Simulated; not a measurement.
# TiF3, r2SCAN +U: a self-consistent calculation at fixed positions

Program: an electronic-structure code (development build), plane waves with its own PAW datasets. The cell is a known structure type with other elements put in, at an estimated volume. It was generated, and needn't be a real material.

## Input

Lengths are in Å, energies in eV and positions fractional. Keys for the starting density, mixing and convergence are left out.

```yaml
crystal:
  lattice:
    - [3.89657951, 0.0, 0.0]
    - [0.0, 3.89657951, 0.0]
    - [0.0, 0.0, 3.89657951]
  symmetry: { detect: false, time_reversal: true }
  atoms:
    - { symbol: Ti, position: [0.0, 0.0, 0.0], spin: 1.0 }
    - { symbol: F, position: [0.5, 0.0, 0.0] }
    - { symbol: F, position: [0.0, 0.5, 0.0] }
    - { symbol: F, position: [0.0, 0.0, 0.5] }
kpoints:
  mp_grid: { grid: [5, 5, 5], shift: [0.0, 0.0, 0.0] }
magnetization:
  spin_polarized: true
scf:
  occupations: { method: fermi_dirac }
hamiltonian:
  pseudopotentials: { kind: paw }
  xc: r2scan
  hubbard:
    projectors: all-electron-ortho-atomic
    sites: [{ species: Ti, l: d, u_eff: 2.5 }]
basis:
  ecutwfc: 500
```

## Result

- Free energy: -4938.1592 eV per cell, -1234.5398 eV per atom (its zero depends on the PAW datasets)
- Energy extrapolated to zero smearing: -4938.1592 eV per cell
- Valence electrons: 33
- k-points at the start of the run: 63
- Spin: collinear
- Total spin moment of the cell: about 1.0 μB

Electrons near each atom are the smooth valence density's integral over a sphere (radii in Å: Ti 1.40, F 0.96). The spheres may overlap, only waves up to 11 Å⁻¹ are summed, and the values aren't ionic charges. The spin moments are the program's own, from other spheres that don't overlap.

| Atom | Electrons | Spin moment, μB |
|---|---|---|
| Ti 1 | 11.61 | 0.72 |
| F 2 | 6.81 | 0.00 |
| F 3 | 6.82 | 0.02 |
| F 4 | 6.81 | 0.00 |

Eigenvalues of the Hubbard occupation matrices (spin up; spin down):

- Ti 1 3d: 0.08 0.09 0.17 0.17 0.98; 0.07 0.08 0.08 0.16 0.16

Long-wave Fourier components of the smooth valence density, as its integral over the cell times exp(-iG·r), in electrons:

| h k l | d, Å | Re | Im |
|---|---|---|---|
| 0 0 1 | 3.897 | 14.5 | 0.00 |
| 0 1 0 | 3.897 | 14.4 | 0.00 |
| 1 0 0 | 3.897 | 14.5 | 0.00 |
| 0 1 1 | 2.755 | 1.40 | 0.00 |
| 0 1 -1 | 2.755 | 1.40 | 0.00 |
| 1 0 1 | 2.755 | 1.57 | 0.00 |
| 1 0 -1 | 2.755 | 1.32 | 0.00 |
| 1 1 0 | 2.755 | 1.40 | 0.00 |
| 1 -1 0 | 2.755 | 1.40 | 0.00 |
| 1 1 1 | 2.250 | -7.92 | 0.00 |
| 1 1 -1 | 2.250 | -8.05 | 0.00 |
| 1 -1 1 | 2.250 | -7.92 | 0.00 |
| 1 -1 -1 | 2.250 | -8.05 | 0.00 |
| 0 0 2 | 1.948 | 16.5 | 0.00 |

This state isn't known to be the ground state.
